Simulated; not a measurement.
# CH4, a composed functional: a self-consistent calculation at fixed positions

Program: an electronic-structure code (development build), plane waves with its own PAW datasets. The system is an isolated atom, molecule or cluster in a periodic box.

## Input

Lengths are in Å, energies in eV and positions fractional. Keys for the starting density, mixing and convergence are left out.

```yaml
crystal:
  lattice:
    - [9.747142, 0.0, 0.0]
    - [0.0, 10.158441, 0.0]
    - [0.0, 0.0, 9.783256]
  atoms:
    - { symbol: C, position: [0.470172437, 0.485470618, 0.478801012] }
    - { symbol: H, position: [0.453583873, 0.591382173, 0.439693126] }
    - { symbol: H, position: [0.425860232, 0.476851116, 0.575711783] }
    - { symbol: H, position: [0.430283341, 0.408617827, 0.424288217] }
    - { symbol: H, position: [0.574139768, 0.455884212, 0.486493901] }
kpoints:
  mp_grid: { grid: [1, 1, 1], shift: [0, 0, 0] }
magnetization:
  spin_polarized: false
scf:
  occupations: { method: fixed }
hamiltonian:
  pseudopotentials: { kind: paw }
  xc:
    exchange: pbe
    correlation: pbe
    exx: { coeff: 0.428, omega: 0.264 }
basis:
  ecutwfc: 420
```

## Result

- Free energy: -315.7025 eV per cell, -63.1405 eV per atom (its zero depends on the PAW datasets)
- Valence electrons: 8
- k-points at the start of the run: 1
- Spin: not polarised

Electrons near each atom are the smooth valence density's integral over a sphere (radii in Å: C 1.06, H 0.66). The spheres may overlap, only waves up to 11 Å⁻¹ are summed, and the values aren't ionic charges.

| Atom | Electrons |
|---|---|
| C 1 | 4.71 |
| H 2 | 0.80 |
| H 3 | 0.94 |
| H 4 | 0.97 |
| H 5 | 0.92 |

Long-wave Fourier components of the smooth valence density, as its integral over the cell times exp(-iG·r), in electrons:

| h k l | d, Å | Re | Im |
|---|---|---|---|
| 0 1 0 | 10.158 | -7.33 | -0.74 |
| 0 0 1 | 9.783 | -7.33 | -0.94 |
| 1 0 0 | 9.747 | -7.25 | -1.39 |
| 0 1 1 | 7.047 | 6.67 | 1.47 |
| 0 1 -1 | 7.047 | 6.78 | -0.13 |
| 1 1 0 | 7.033 | 6.56 | 1.89 |
| 1 -1 0 | 7.033 | 6.73 | 0.60 |
| 1 0 1 | 6.905 | 6.50 | 2.09 |
| 1 0 -1 | 6.905 | 6.80 | 0.35 |
| 1 1 1 | 5.711 | -5.89 | -2.41 |
| 1 1 -1 | 5.711 | -6.19 | -0.96 |
| 1 -1 1 | 5.711 | -6.11 | -1.27 |
| 1 -1 -1 | 5.711 | -6.24 | 0.24 |
| 0 2 0 | 5.079 | 5.63 | 1.29 |

This state isn't known to be the ground state.
